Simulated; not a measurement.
# Ge4Li4Al4, a composed functional: a self-consistent calculation at fixed positions

Program: an electronic-structure code (development build), plane waves with its own PAW datasets. The cell is a slab in vacuum. It was generated, and needn't be a real material.

## Input

Lengths are in Å, energies in eV and positions fractional. Keys for the starting density, mixing and convergence are left out.

```yaml
crystal:
  lattice:
    - [4.094311, 0.0, 0.0]
    - [2.127665, 3.677538, 0.0]
    - [0.0, 0.0, 28.96362597]
  atoms:
    - { symbol: Ge, position: [0.638318, 0.611895, 0.31874876] }
    - { symbol: Ge, position: [0.001511, 0.857692, 0.44680351] }
    - { symbol: Ge, position: [0.436197, 0.17393, 0.56720832] }
    - { symbol: Ge, position: [0.833972, 0.449317, 0.68953956] }
    - { symbol: Li, position: [0.020967, 0.967931, 0.35311471] }
    - { symbol: Li, position: [0.299041, 0.20171, 0.47304017] }
    - { symbol: Li, position: [0.785069, 0.465971, 0.59787969] }
    - { symbol: Li, position: [0.089117, 0.732014, 0.70652846] }
    - { symbol: Al, position: [0.35556, 0.299301, 0.29347154] }
    - { symbol: Al, position: [0.747685, 0.556604, 0.41590302] }
    - { symbol: Al, position: [0.010971, 0.859058, 0.54192357] }
    - { symbol: Al, position: [0.429313, 0.10654, 0.64641197] }
kpoints:
  mp_grid: { grid: [5, 5, 1], shift: [0.0, 0.5, 0.0] }
magnetization:
  spin_polarized: false
scf:
  occupations: { method: gaussian, width: 0.0104 }
  lower_state_search: "off"
hamiltonian:
  pseudopotentials: { kind: paw }
  xc: { exchange: { rpw86: 0.2, slater: 0.8 }, correlation: lda }
efield:
  axis: 3
  dipole_correction: true
basis:
  ecutwfc: 420
```

## Result

- Free energy: -19881.8505 eV per cell, -1656.8209 eV per atom (its zero depends on the PAW datasets)
- Energy extrapolated to zero smearing: -19881.8498 eV per cell
- Valence electrons: 80
- k-points at the start of the run: 13
- Spin: not polarised

Electrons near each atom are the smooth valence density's integral over a sphere (radii in Å: Ge 1.40, Li 1.40, Al 1.40). The spheres may overlap, only waves up to 11 Å⁻¹ are summed, and the values aren't ionic charges.

| Atom | Electrons |
|---|---|
| Ge 1 | 13.18 |
| Ge 2 | 13.24 |
| Ge 3 | 13.44 |
| Ge 4 | 13.08 |
| Li 5 | 2.87 |
| Li 6 | 2.94 |
| Li 7 | 3.05 |
| Li 8 | 3.09 |
| Al 9 | 2.05 |
| Al 10 | 2.13 |
| Al 11 | 2.22 |
| Al 12 | 2.18 |

Long-wave Fourier components of the smooth valence density, as the integral over the cell of the density times exp(-iG·r), in electrons:

| h k l | d, Å | Re | Im |
|---|---|---|---|
| 0 0 1 | 28.964 | -52.8 | 1.94 |
| 0 0 2 | 14.482 | 2.10 | -1.49 |
| 0 0 3 | 9.655 | 19.4 | -0.13 |
| 0 0 4 | 7.241 | -1.94 | 0.04 |
| 0 0 5 | 5.793 | -16.4 | 1.03 |
| 0 0 6 | 4.827 | 4.01 | 1.59 |
| 0 0 7 | 4.138 | 26.9 | -9.41 |
| 0 1 0 | 3.678 | -6.25 | 2.01 |
| 0 1 1 | 3.648 | 10.2 | -3.61 |
| 0 1 -1 | 3.648 | -18.1 | 4.15 |
| 0 0 8 | 3.620 | -41.5 | 16.1 |
| 1 1 0 | 3.611 | -4.03 | -5.46 |
| 1 1 1 | 3.583 | 2.27 | -13.0 |
| 1 1 -1 | 3.583 | 3.47 | 3.30 |

This state isn't known to be the ground state.
